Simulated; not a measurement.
# Ge6Ir6Sm2, PBE: a self-consistent calculation at fixed positions

Program: an electronic-structure code (development build), plane waves with its own PAW datasets. The cell is disordered. It was generated, and needn't be a real material.

## Input

Lengths are in Å, energies in eV and positions fractional. Keys for the starting density, mixing and convergence are left out.

```yaml
crystal:
  lattice:
    - [6.654974, 0.725504, 0.45562]
    - [-0.312985, 5.931087, -0.118916]
    - [0.418087, -0.403145, 5.835266]
  atoms:
    - { symbol: Ge, position: [0.107435, 0.774531, 0.886623] }
    - { symbol: Ir, position: [0.752492, 0.897634, 0.905883] }
    - { symbol: Ir, position: [0.663649, 0.134014, 0.29433] }
    - { symbol: Ir, position: [0.372004, 0.003427, 0.087043] }
    - { symbol: Ir, position: [0.40262, 0.591462, 0.178983] }
    - { symbol: Ge, position: [0.625296, 0.828614, 0.540903] }
    - { symbol: Ge, position: [0.252601, 0.342085, 0.450476] }
    - { symbol: Ge, position: [0.304479, 0.0042, 0.669154] }
    - { symbol: Ge, position: [0.964359, 0.554889, 0.618602] }
    - { symbol: Ir, position: [0.198458, 0.374394, 0.871095] }
    - { symbol: Ir, position: [0.071683, 0.881733, 0.407249] }
    - { symbol: Sm, position: [0.845084, 0.547161, 0.186542] }
    - { symbol: Sm, position: [0.630152, 0.330255, 0.766756] }
    - { symbol: Ge, position: [0.015684, 0.11321, 0.099755] }
kpoints:
  mp_grid: { grid: [3, 3, 3], shift: [0.5, 0.5, 0.5] }
magnetization:
  spin_polarized: false
scf:
  occupations: { method: fermi_dirac }
  lower_state_search: "off"
hamiltonian:
  pseudopotentials: { kind: paw }
  xc: pbe
basis:
  ecutwfc: 420
```

## Result

- Free energy: -113859.2944 eV per cell, -8132.8067 eV per atom (its zero depends on the PAW datasets)
- Energy extrapolated to zero smearing: -113858.5524 eV per cell
- Valence electrons: 218
- k-points at the start of the run: 14
- Spin: not polarised

Electrons near each atom are the smooth valence density's integral over a sphere (radii in Å: Ge 1.40, Ir 1.40, Sm 1.40). The spheres may overlap, only waves up to 11 Å⁻¹ are summed, and the values aren't ionic charges.

| Atom | Electrons |
|---|---|
| Ge 1 | 13.83 |
| Ir 2 | 16.29 |
| Ir 3 | 16.17 |
| Ir 4 | 16.24 |
| Ir 5 | 15.97 |
| Ge 6 | 13.38 |
| Ge 7 | 13.34 |
| Ge 8 | 13.68 |
| Ge 9 | 13.61 |
| Ir 10 | 16.45 |
| Ir 11 | 16.13 |
| Sm 12 | 14.09 |
| Sm 13 | 13.91 |
| Ge 14 | 13.86 |

Long-wave Fourier components of the smooth valence density, as its integral over the cell times exp(-iG·r), in electrons:

| h k l | d, Å | Re | Im |
|---|---|---|---|
| 1 0 0 | 6.637 | 7.91 | -13.0 |
| 0 1 0 | 5.902 | 16.3 | 5.92 |
| 0 0 1 | 5.784 | 11.7 | -3.74 |
| 1 0 1 | 4.690 | 6.31 | 2.36 |
| 1 1 0 | 4.566 | -16.9 | 13.0 |
| 0 1 -1 | 4.356 | 7.16 | 2.24 |
| 1 -1 0 | 4.270 | -1.63 | -10.4 |
| 1 0 -1 | 4.093 | -2.03 | -7.44 |
| 0 1 1 | 3.938 | 2.18 | -6.59 |
| 1 -1 1 | 3.734 | 13.5 | 4.82 |
| 1 1 1 | 3.612 | 4.92 | -22.6 |
| 1 1 -1 | 3.556 | 19.9 | 16.3 |
| 2 0 0 | 3.319 | -15.4 | -14.9 |
| 1 -1 -1 | 3.199 | -8.20 | 10.4 |

This state isn't known to be the ground state.
